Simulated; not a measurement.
# W2Cl12, PBE: a self-consistent calculation at fixed positions

Program: an electronic-structure code (development build), plane waves with its own PAW datasets. The cell is disordered. It was generated, and needn't be a real material.

## Input

Lengths are in Å, energies in eV and positions fractional. Keys for the starting density, mixing and convergence are left out.

```yaml
crystal:
  lattice:
    - [7.992756, -0.330493, 0.21998]
    - [-0.668703, 6.536788, -0.476079]
    - [-1.128609, -0.409568, 6.938967]
  atoms:
    - { symbol: W, position: [0.13209, 0.312094, 0.197839] }
    - { symbol: W, position: [0.753386, 0.991218, 0.315832] }
    - { symbol: Cl, position: [0.915947, 0.122685, 0.771422] }
    - { symbol: Cl, position: [0.443146, 0.187409, 0.47159] }
    - { symbol: Cl, position: [0.054768, 0.7762, 0.164638] }
    - { symbol: Cl, position: [0.528252, 0.668756, 0.906326] }
    - { symbol: Cl, position: [0.26518, 0.272608, 0.779395] }
    - { symbol: Cl, position: [0.376808, 0.780845, 0.559166] }
    - { symbol: Cl, position: [0.773479, 0.453095, 0.066829] }
    - { symbol: Cl, position: [0.526806, 0.539897, 0.296065] }
    - { symbol: Cl, position: [0.367898, 0.967436, 0.094324] }
    - { symbol: Cl, position: [0.915062, 0.450334, 0.542366] }
    - { symbol: Cl, position: [0.576353, 0.104586, 0.833907] }
    - { symbol: Cl, position: [0.109676, 0.79853, 0.779594] }
kpoints:
  mp_grid: { grid: [3, 3, 3], shift: [0.5, 0.5, 0.5] }
magnetization:
  spin_polarized: false
scf:
  occupations: { method: fermi_dirac }
  lower_state_search: "off"
hamiltonian:
  pseudopotentials: { kind: paw }
  xc: pbe
basis:
  ecutwfc: 420
```

## Result

- Free energy: -33705.6445 eV per cell, -2407.5460 eV per atom (its zero depends on the PAW datasets)
- Energy extrapolated to zero smearing: -33705.2315 eV per cell
- Valence electrons: 112
- k-points at the start of the run: 14
- Spin: not polarised

Electrons near each atom are the smooth valence density's integral over a sphere (radii in Å: W 1.40, Cl 1.28). The spheres may overlap, only waves up to 11 Å⁻¹ are summed, and the values aren't ionic charges.

| Atom | Electrons |
|---|---|
| W 1 | 11.50 |
| W 2 | 11.52 |
| Cl 3 | 5.96 |
| Cl 4 | 6.00 |
| Cl 5 | 5.98 |
| Cl 6 | 5.97 |
| Cl 7 | 5.98 |
| Cl 8 | 5.94 |
| Cl 9 | 5.97 |
| Cl 10 | 5.98 |
| Cl 11 | 5.98 |
| Cl 12 | 5.97 |
| Cl 13 | 5.95 |
| Cl 14 | 5.96 |

Long-wave Fourier components of the smooth valence density, as its integral over the cell times exp(-iG·r), in electrons:

| h k l | d, Å | Re | Im |
|---|---|---|---|
| 1 0 0 | 7.830 | -2.06 | -2.74 |
| 0 0 1 | 6.919 | 4.70 | -9.57 |
| 0 1 0 | 6.460 | 7.20 | -7.55 |
| 1 0 -1 | 5.618 | -2.81 | -0.16 |
| 1 -1 0 | 5.432 | -4.16 | 7.41 |
| 0 1 -1 | 5.073 | -0.17 | -1.33 |
| 1 0 1 | 4.838 | 7.56 | -5.31 |
| 1 1 0 | 4.630 | -4.56 | -2.52 |
| 0 1 1 | 4.435 | -2.20 | 4.47 |
| 1 -1 1 | 4.292 | 9.90 | -10.3 |
| 1 -1 -1 | 4.254 | -2.85 | 1.95 |
| 1 1 -1 | 4.224 | -1.75 | -14.4 |
| 2 0 0 | 3.915 | 4.67 | -0.42 |
| 2 0 -1 | 3.649 | 5.51 | -19.3 |

This state isn't known to be the ground state.
